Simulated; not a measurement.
# Co2Nb2Sn2, PBE: a self-consistent calculation at fixed positions

Program: an electronic-structure code (development build), plane waves with its own PAW datasets. The cell is disordered. It was generated, and needn't be a real material.

## Input

Lengths are in Å, energies in eV and positions fractional. Keys for the starting density, mixing and convergence are left out.

```yaml
crystal:
  lattice:
    - [5.08789, 0.291529, 0.922356]
    - [0.459351, 4.553008, 0.046942]
    - [0.585633, 0.24336, 5.23627]
  atoms:
    - { symbol: Co, position: [0.833171, 0.508174, 0.310669] }
    - { symbol: Co, position: [0.020126, 0.954292, 0.081959] }
    - { symbol: Nb, position: [0.083938, 0.384198, 0.70289] }
    - { symbol: Nb, position: [0.508859, 0.308612, 0.055987] }
    - { symbol: Sn, position: [0.620491, 0.813771, 0.735711] }
    - { symbol: Sn, position: [0.307048, 0.861616, 0.412131] }
kpoints:
  mp_grid: { grid: [4, 4, 4], shift: [0.5, 0.5, 0.5] }
magnetization:
  spin_polarized: false
scf:
  occupations: { method: gaussian, width: 0.2738 }
  lower_state_search: "off"
hamiltonian:
  pseudopotentials: { kind: paw }
  xc: pbe
basis:
  ecutwfc: 420
```

## Result

- Free energy: -31401.4898 eV per cell, -5233.5816 eV per atom (its zero depends on the PAW datasets)
- Energy extrapolated to zero smearing: -31401.3073 eV per cell
- Valence electrons: 88
- k-points at the start of the run: 32
- Spin: not polarised

Electrons near each atom are the smooth valence density's integral over a sphere (radii in Å: Co 1.39, Nb 1.40, Sn 1.40). The spheres may overlap, only waves up to 11 Å⁻¹ are summed, and the values aren't ionic charges.

| Atom | Electrons |
|---|---|
| Co 1 | 16.44 |
| Co 2 | 16.38 |
| Nb 3 | 11.20 |
| Nb 4 | 11.20 |
| Sn 5 | 12.45 |
| Sn 6 | 12.54 |

Long-wave Fourier components of the smooth valence density, as the integral over the cell of the density times exp(-iG·r), in electrons:

| h k l | d, Å | Re | Im |
|---|---|---|---|
| 0 0 1 | 5.049 | 3.51 | -10.1 |
| 1 0 0 | 4.908 | 9.15 | 3.96 |
| 0 1 0 | 4.519 | -0.02 | 7.71 |
| 1 0 1 | 4.153 | 5.90 | -5.57 |
| 1 1 0 | 3.591 | -2.48 | -15.5 |
| 0 1 1 | 3.407 | 10.2 | -6.87 |
| 0 1 -1 | 3.329 | 9.65 | -10.7 |
| 1 1 1 | 3.297 | 10.0 | 1.51 |
| 1 -1 0 | 3.109 | 0.84 | -11.6 |
| 1 0 -1 | 3.108 | 0.33 | 10.6 |
| 1 -1 1 | 2.864 | -8.81 | -2.47 |
| 1 1 -1 | 2.658 | 19.6 | 30.7 |
| 1 0 2 | 2.557 | -5.25 | -19.3 |
| 0 0 2 | 2.525 | -6.35 | -3.38 |

This state isn't known to be the ground state. Spin polarisation was switched off, and a magnetic state may lie much lower.
